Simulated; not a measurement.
# Ga2Mo6, r2SCAN: a self-consistent calculation at fixed positions

Program: an electronic-structure code (development build), plane waves with its own PAW datasets. The cell is strained, with displaced atoms. It was generated, and needn't be a real material.

## Input

Lengths are in Å, energies in eV and positions fractional. Keys for the starting density, mixing and convergence are left out.

```yaml
crystal:
  lattice:
    - [5.066977, -0.102482, -0.104442]
    - [-0.102482, 5.092998, -0.108386]
    - [-0.104442, -0.108386, 4.916414]
  atoms:
    - { symbol: Ga, position: [0.001525, 0.997402, 0.997254] }
    - { symbol: Ga, position: [0.510661, 0.511414, 0.49332] }
    - { symbol: Mo, position: [0.248741, 0.989507, 0.502459] }
    - { symbol: Mo, position: [0.499103, 0.742335, 0.007854] }
    - { symbol: Mo, position: [0.737277, 0.992752, 0.494771] }
    - { symbol: Mo, position: [0.503372, 0.245247, 0.015425] }
    - { symbol: Mo, position: [0.003562, 0.498755, 0.742461] }
    - { symbol: Mo, position: [0.994804, 0.498135, 0.251747] }
kpoints:
  mp_grid: { grid: [4, 4, 4], shift: [0.0, 0.0, 0.0] }
magnetization:
  spin_polarized: false
scf:
  occupations: { method: fermi_dirac }
  lower_state_search: "off"
hamiltonian:
  pseudopotentials: { kind: paw }
  xc: r2scan
basis:
  ecutwfc: 500
```

## Result

- Free energy: -37386.9118 eV per cell, -4673.3640 eV per atom (its zero depends on the PAW datasets)
- Energy extrapolated to zero smearing: -37386.8487 eV per cell
- Valence electrons: 110
- k-points at the start of the run: 36
- Spin: not polarised

Electrons near each atom are the smooth valence density's integral over a sphere (radii in Å: Ga 1.40, Mo 1.40). The spheres may overlap, only waves up to 11 Å⁻¹ are summed, and the values aren't ionic charges.

| Atom | Electrons |
|---|---|
| Ga 1 | 12.41 |
| Ga 2 | 12.48 |
| Mo 3 | 12.73 |
| Mo 4 | 12.74 |
| Mo 5 | 12.76 |
| Mo 6 | 12.72 |
| Mo 7 | 12.78 |
| Mo 8 | 12.81 |

Long-wave Fourier components of the smooth valence density, as its integral over the cell times exp(-iG·r), in electrons:

| h k l | d, Å | Re | Im |
|---|---|---|---|
| 0 1 0 | 5.086 | -0.21 | 2.02 |
| 1 0 0 | 5.060 | -0.80 | 0.90 |
| 0 0 1 | 4.910 | -0.70 | -2.10 |
| 1 -1 0 | 3.664 | 0.65 | -0.12 |
| 0 1 -1 | 3.614 | 2.49 | -1.99 |
| 1 0 -1 | 3.602 | 0.84 | -2.55 |
| 1 1 0 | 3.515 | 1.70 | -1.60 |
| 0 1 1 | 3.456 | 1.89 | -1.08 |
| 1 0 1 | 3.450 | 3.07 | 1.32 |
| 1 1 -1 | 2.944 | 1.07 | 1.52 |
| 1 -1 1 | 2.938 | 0.73 | -0.45 |
| 1 -1 -1 | 2.936 | 1.48 | -0.08 |
| 1 1 1 | 2.779 | 1.42 | 1.11 |
| 0 2 0 | 2.543 | 29.0 | -0.23 |

This state isn't known to be the ground state.
